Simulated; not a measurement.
# AgS9Hg6, a composed functional: a self-consistent calculation at fixed positions

Program: an electronic-structure code (development build), plane waves with its own PAW datasets. The cell is a known structure type with other elements put in, at an estimated volume. It was generated, and needn't be a real material.

## Input

Lengths are in Å, energies in eV and positions fractional. Keys for the starting density, mixing and convergence are left out.

```yaml
crystal:
  lattice:
    - [0.0, 3.951152, 0.0]
    - [6.762925, -1.975576, 0.0]
    - [1.879096, 0.0, -14.273116]
  atoms:
    - { symbol: Ag, position: [0.5, 0.0, 0.5] }
    - { symbol: S, position: [0.0882, 0.1764, 0.7712] }
    - { symbol: S, position: [0.9118, 0.8236, 0.2288] }
    - { symbol: S, position: [0.2108, 0.4216, 0.1256] }
    - { symbol: S, position: [0.7892, 0.5784, 0.8744] }
    - { symbol: Hg, position: [0.4475, 0.895, 0.8124] }
    - { symbol: Hg, position: [0.5525, 0.105, 0.1876] }
    - { symbol: Hg, position: [0.1511, 0.3022, 0.932] }
    - { symbol: Hg, position: [0.8489, 0.6978, 0.068] }
    - { symbol: S, position: [0.1388, 0.2776, 0.5374] }
    - { symbol: S, position: [0.8612, 0.7224, 0.4626] }
    - { symbol: S, position: [0.5, 0.0, 0.0] }
    - { symbol: Hg, position: [0.2496, 0.4992, 0.3778] }
    - { symbol: Hg, position: [0.7504, 0.5008, 0.6222] }
    - { symbol: S, position: [0.3872, 0.7744, 0.6529] }
    - { symbol: S, position: [0.6128, 0.2256, 0.3471] }
kpoints:
  mp_grid: { grid: [5, 3, 2], shift: [0.0, 0.5, 0.0] }
magnetization:
  spin_polarized: false
scf:
  occupations: { method: fermi_dirac, width: 0.0667 }
  lower_state_search: "off"
hamiltonian:
  pseudopotentials: { kind: paw }
  xc: { exchange: { rpbe: 0.28, pbe: 0.72 }, correlation: pbe }
basis:
  ecutwfc: 420
```

## Result

- Free energy: -98620.8109 eV per cell, -6163.8007 eV per atom (its zero depends on the PAW datasets)
- Energy extrapolated to zero smearing: -98620.7019 eV per cell
- Valence electrons: 193
- k-points at the start of the run: 16
- Spin: not polarised

Electrons near each atom are the smooth valence density's integral over a sphere (radii in Å: Ag 1.40, S 1.32, Hg 1.40). The spheres may overlap, only waves up to 11 Å⁻¹ are summed, and the values aren't ionic charges.

| Atom | Electrons |
|---|---|
| Ag 1 | 17.92 |
| S 2 | 5.07 |
| S 3 | 5.07 |
| S 4 | 5.05 |
| S 5 | 5.05 |
| Hg 6 | 18.43 |
| Hg 7 | 18.43 |
| Hg 8 | 18.42 |
| Hg 9 | 18.42 |
| S 10 | 5.09 |
| S 11 | 5.09 |
| S 12 | 5.06 |
| Hg 13 | 18.41 |
| Hg 14 | 18.41 |
| S 15 | 5.16 |
| S 16 | 5.16 |

Long-wave Fourier components of the smooth valence density, as its integral over the cell times exp(-iG·r), in electrons:

| h k l | d, Å | Re | Im |
|---|---|---|---|
| 0 0 1 | 14.273 | 1.36 | 0.00 |
| 0 0 2 | 7.137 | 17.6 | 0.00 |
| 0 1 0 | 6.705 | -1.34 | 0.00 |
| 0 1 1 | 6.399 | 2.30 | 0.00 |
| 0 1 -1 | 5.785 | 15.0 | 0.00 |
| 0 1 2 | 5.240 | -0.09 | 0.00 |
| 0 0 3 | 4.758 | -18.3 | 0.00 |
| 0 1 -2 | 4.596 | -22.5 | 0.00 |
| 0 1 3 | 4.144 | -22.2 | 0.00 |
| 1 0 0 | 3.790 | -21.5 | 0.00 |
| 1 -1 0 | 3.790 | -21.5 | 0.00 |
| 1 0 1 | 3.697 | 18.3 | 0.00 |
| 1 -1 -1 | 3.697 | 18.3 | 0.00 |
| 0 1 -3 | 3.661 | -75.7 | 0.00 |

This state isn't known to be the ground state.
